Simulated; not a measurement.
# SNd, PBE: a self-consistent calculation at fixed positions

Program: an electronic-structure code (development build), plane waves with its own PAW datasets. The cell is a known structure type with other elements put in, then strained and with its atoms displaced. It was generated, and needn't be a real material.

## Input

Lengths are in Å, energies in eV and positions fractional. Keys for the starting density, mixing and convergence are left out.

```yaml
crystal:
  lattice:
    - [-0.000748, 2.9737, 2.975502]
    - [2.977429, 0.005374, 2.969379]
    - [2.978421, 2.968569, 0.004382]
  atoms:
    - { symbol: S, position: [0.463711, 0.519175, 0.464305] }
    - { symbol: Nd, position: [0.979673, 0.97985, 0.981203] }
kpoints:
  mp_grid: { grid: [5, 5, 5], shift: [0.5, 0.5, 0.5] }
magnetization:
  spin_polarized: false
scf:
  occupations: { method: fermi_dirac }
  lower_state_search: "off"
hamiltonian:
  pseudopotentials: { kind: paw }
  xc: pbe
basis:
  ecutwfc: 420
```

## Result

- Free energy: -8235.5912 eV per cell, -4117.7956 eV per atom (its zero depends on the PAW datasets)
- Energy extrapolated to zero smearing: -8235.2779 eV per cell
- Valence electrons: 20
- k-points at the start of the run: 63
- Spin: not polarised

Electrons near each atom are the smooth valence density's integral over a sphere (radii in Å: S 1.32, Nd 1.40). The spheres may overlap, only waves up to 11 Å⁻¹ are summed, and the values aren't ionic charges.

| Atom | Electrons |
|---|---|
| S 1 | 5.36 |
| Nd 2 | 11.50 |

Long-wave Fourier components of the smooth valence density, as its integral over the cell times exp(-iG·r), in electrons:

| h k l | d, Å | Re | Im |
|---|---|---|---|
| 1 0 0 | 3.437 | 4.40 | 0.23 |
| 1 1 1 | 3.436 | 4.03 | 1.72 |
| 0 0 1 | 3.429 | 4.40 | 0.17 |
| 0 1 0 | 3.427 | 4.34 | 1.37 |
| 0 1 1 | 2.978 | 8.92 | 1.85 |
| 1 1 0 | 2.970 | 8.86 | 1.91 |
| 1 0 1 | 2.968 | 8.62 | 2.71 |
| 1 0 -1 | 2.104 | 4.62 | 0.04 |
| 2 1 1 | 2.103 | 4.02 | 2.27 |
| 1 1 2 | 2.103 | 4.04 | 2.23 |
| 1 2 1 | 2.103 | 4.16 | 1.94 |
| 1 -1 0 | 2.102 | 4.55 | 0.35 |
| 0 1 -1 | 2.096 | 4.52 | -0.31 |
| 1 -1 -1 | 1.796 | 1.99 | -0.32 |

This state isn't known to be the ground state.
